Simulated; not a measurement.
# Ir2Nb2, r2SCAN: a self-consistent calculation at fixed positions

Program: an electronic-structure code (development build), plane waves with its own PAW datasets. The cell matches entry 1538113 of the Crystallography Open Database, at 1.015 times its volume per atom.

## Input

Lengths are in Å, energies in eV and positions fractional. Keys for the starting density, mixing and convergence are left out.

```yaml
crystal:
  lattice:
    - [4.0505, 0.0, 0.0]
    - [0.0, 4.0505, 0.0]
    - [0.0, 0.0, 3.879677]
  atoms:
    - { symbol: Ir, position: [0.5, 0.5, 0.0] }
    - { symbol: Ir, position: [0.0, 0.0, 0.0] }
    - { symbol: Nb, position: [0.0, 0.5, 0.5] }
    - { symbol: Nb, position: [0.5, 0.0, 0.5] }
kpoints:
  mp_grid: { grid: [5, 5, 5], shift: [0.5, 0.5, 0.5] }
magnetization:
  spin_polarized: false
scf:
  occupations: { method: fermi_dirac }
  lower_state_search: "off"
hamiltonian:
  pseudopotentials: { kind: paw }
  xc: r2scan
basis:
  ecutwfc: 500
```

## Result

- Free energy: -33027.1170 eV per cell, -8256.7793 eV per atom (its zero depends on the PAW datasets)
- Energy extrapolated to zero smearing: -33027.0629 eV per cell
- Valence electrons: 60
- k-points at the start of the run: 18
- Spin: not polarised

Electrons near each atom are the smooth valence density's integral over a sphere (radii in Å: Ir 1.40, Nb 1.40). The spheres may overlap, only waves up to 11 Å⁻¹ are summed, and the values aren't ionic charges.

| Atom | Electrons |
|---|---|
| Ir 1 | 16.18 |
| Ir 2 | 16.18 |
| Nb 3 | 11.50 |
| Nb 4 | 11.50 |

Long-wave Fourier components of the smooth valence density, as its integral over the cell times exp(-iG·r), in electrons:

| h k l | d, Å | Re | Im |
|---|---|---|---|
| 0 0 1 | 3.880 | 7.25 | 0.00 |
| 1 1 0 | 2.864 | 6.25 | 0.00 |
| 1 -1 0 | 2.864 | 6.25 | 0.00 |
| 1 1 1 | 2.304 | 23.8 | 0.00 |
| 1 1 -1 | 2.304 | 23.8 | 0.00 |
| 1 -1 1 | 2.304 | 23.8 | 0.00 |
| 1 -1 -1 | 2.304 | 23.8 | 0.00 |
| 0 2 0 | 2.025 | 19.0 | 0.00 |
| 2 0 0 | 2.025 | 19.0 | 0.00 |
| 0 0 2 | 1.940 | 17.6 | 0.00 |
| 0 2 1 | 1.795 | 3.25 | 0.00 |
| 0 2 -1 | 1.795 | 3.25 | 0.00 |
| 2 0 1 | 1.795 | 3.25 | 0.00 |
| 2 0 -1 | 1.795 | 3.25 | 0.00 |

This state isn't known to be the ground state.
